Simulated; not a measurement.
# CH3, PBE: a self-consistent calculation at fixed positions

Program: an electronic-structure code (development build), plane waves with its own PAW datasets. The system is an isolated atom, molecule or cluster in a periodic box.

## Input

Lengths are in Å, energies in eV and positions fractional. Keys for the starting density, mixing and convergence are left out.

```yaml
crystal:
  lattice:
    - [10.885323, 0.0, 0.0]
    - [0.0, 11.430737, 0.0]
    - [0.0, 0.0, 9.822979]
  atoms:
    - { symbol: C, position: [0.504118763, 0.519546277, 0.526977391], spin: 1.0 }
    - { symbol: H, position: [0.574510611, 0.558880737, 0.473022609] }
    - { symbol: H, position: [0.493302692, 0.429756454, 0.489925924] }
    - { symbol: H, position: [0.425489389, 0.570243546, 0.489931865] }
kpoints:
  mp_grid: { grid: [1, 1, 1], shift: [0.0, 0.0, 0.0] }
magnetization:
  spin_polarized: true
scf:
  occupations: { method: gaussian, width: 0.1598 }
hamiltonian:
  pseudopotentials: { kind: paw }
  xc: pbe
basis:
  ecutwfc: 420
```

## Result

- Free energy: -296.7465 eV per cell, -74.1866 eV per atom (its zero depends on the PAW datasets)
- Energy extrapolated to zero smearing: -296.7465 eV per cell
- Valence electrons: 7
- k-points at the start of the run: 1
- Spin: collinear
- Total spin moment of the cell: about 1.0 μB

Electrons near each atom are the smooth valence density's integral over a sphere (radii in Å: C 1.06, H 0.66). The spheres may overlap, only waves up to 11 Å⁻¹ are summed, and the values aren't ionic charges. The spin moments are the program's own, from other spheres that don't overlap.

| Atom | Electrons | Spin moment, μB |
|---|---|---|
| C 1 | 4.22 | 0.16 |
| H 2 | 0.94 | 0.00 |
| H 3 | 0.86 | 0.00 |
| H 4 | 0.86 | 0.00 |

Long-wave Fourier components of the smooth valence density, as its integral over the cell times exp(-iG·r), in electrons:

| h k l | d, Å | Re | Im |
|---|---|---|---|
| 0 1 0 | 11.431 | -6.49 | 0.82 |
| 1 0 0 | 10.885 | -6.52 | 0.06 |
| 0 0 1 | 9.823 | -6.58 | 0.43 |
| 1 1 0 | 7.883 | 6.06 | -0.79 |
| 1 -1 0 | 7.883 | 6.05 | 0.64 |
| 0 1 1 | 7.450 | 6.07 | -1.19 |
| 0 1 -1 | 7.450 | 6.13 | -0.35 |
| 1 0 1 | 7.293 | 6.16 | -0.48 |
| 1 0 -1 | 7.293 | 6.11 | 0.37 |
| 1 1 1 | 6.148 | -5.69 | 1.16 |
| 1 1 -1 | 6.148 | -5.71 | 0.32 |
| 1 -1 1 | 6.148 | -5.75 | -0.21 |
| 1 -1 -1 | 6.148 | -5.64 | -1.01 |
| 0 2 0 | 5.715 | 5.15 | -1.42 |

This state isn't known to be the ground state.
